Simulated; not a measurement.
# Sb2Au2Na4, PBE: a self-consistent calculation at fixed positions

Program: an electronic-structure code (development build), plane waves with its own PAW datasets. The cell matches entry 7209394 of the Crystallography Open Database, at 1.014 times its volume per atom.

## Input

Lengths are in Å, energies in eV and positions fractional. Keys for the starting density, mixing and convergence are left out.

```yaml
crystal:
  lattice:
    - [4.661664, 3.799063, 0.0]
    - [4.661664, -3.799063, 0.0]
    - [0.0, 0.0, -5.868904]
  atoms:
    - { symbol: Sb, position: [0.2076, 0.7924, 0.75] }
    - { symbol: Sb, position: [0.7924, 0.2076, 0.25] }
    - { symbol: Au, position: [0.5, 0.5, 0.0] }
    - { symbol: Au, position: [0.5, 0.5, 0.5] }
    - { symbol: Na, position: [0.6614, 0.9836, 0.75] }
    - { symbol: Na, position: [0.3386, 0.0164, 0.25] }
    - { symbol: Na, position: [0.9836, 0.6614, 0.25] }
    - { symbol: Na, position: [0.0164, 0.3386, 0.75] }
kpoints:
  mp_grid: { grid: [3, 3, 3], shift: [0.5, 0.5, 0.0] }
magnetization:
  spin_polarized: false
scf:
  occupations: { method: fermi_dirac }
  lower_state_search: "off"
hamiltonian:
  pseudopotentials: { kind: paw }
  xc: pbe
basis:
  ecutwfc: 420
```

## Result

- Free energy: -45216.8936 eV per cell, -5652.1117 eV per atom (its zero depends on the PAW datasets)
- Energy extrapolated to zero smearing: -45216.8856 eV per cell
- Valence electrons: 104
- k-points at the start of the run: 8
- Spin: not polarised

Electrons near each atom are the smooth valence density's integral over a sphere (radii in Å: Sb 1.40, Au 1.40, Na 1.40). The spheres may overlap, only waves up to 11 Å⁻¹ are summed, and the values aren't ionic charges.

| Atom | Electrons |
|---|---|
| Sb 1 | 13.23 |
| Sb 2 | 13.23 |
| Au 3 | 17.87 |
| Au 4 | 17.87 |
| Na 5 | 8.24 |
| Na 6 | 8.24 |
| Na 7 | 8.24 |
| Na 8 | 8.24 |

Long-wave Fourier components of the smooth valence density, as its integral over the cell times exp(-iG·r), in electrons:

| h k l | d, Å | Re | Im |
|---|---|---|---|
| 0 1 0 | 5.890 | -19.0 | 0.00 |
| 1 0 0 | 5.890 | -19.0 | 0.00 |
| 1 1 0 | 4.662 | 35.7 | 0.00 |
| 0 1 1 | 4.157 | -10.5 | 0.00 |
| 0 1 -1 | 4.157 | 10.5 | 0.00 |
| 1 0 1 | 4.157 | 10.5 | 0.00 |
| 1 0 -1 | 4.157 | -10.5 | 0.00 |
| 1 -1 0 | 3.799 | -3.12 | 0.00 |
| 1 -1 1 | 3.189 | -14.8 | 0.00 |
| 1 -1 -1 | 3.189 | 14.8 | 0.00 |
| 0 2 0 | 2.945 | 15.1 | 0.00 |
| 2 0 0 | 2.945 | 15.1 | 0.00 |
| 0 0 2 | 2.934 | -20.8 | 0.00 |
| 1 2 0 | 2.877 | -31.6 | 0.00 |

This state isn't known to be the ground state.
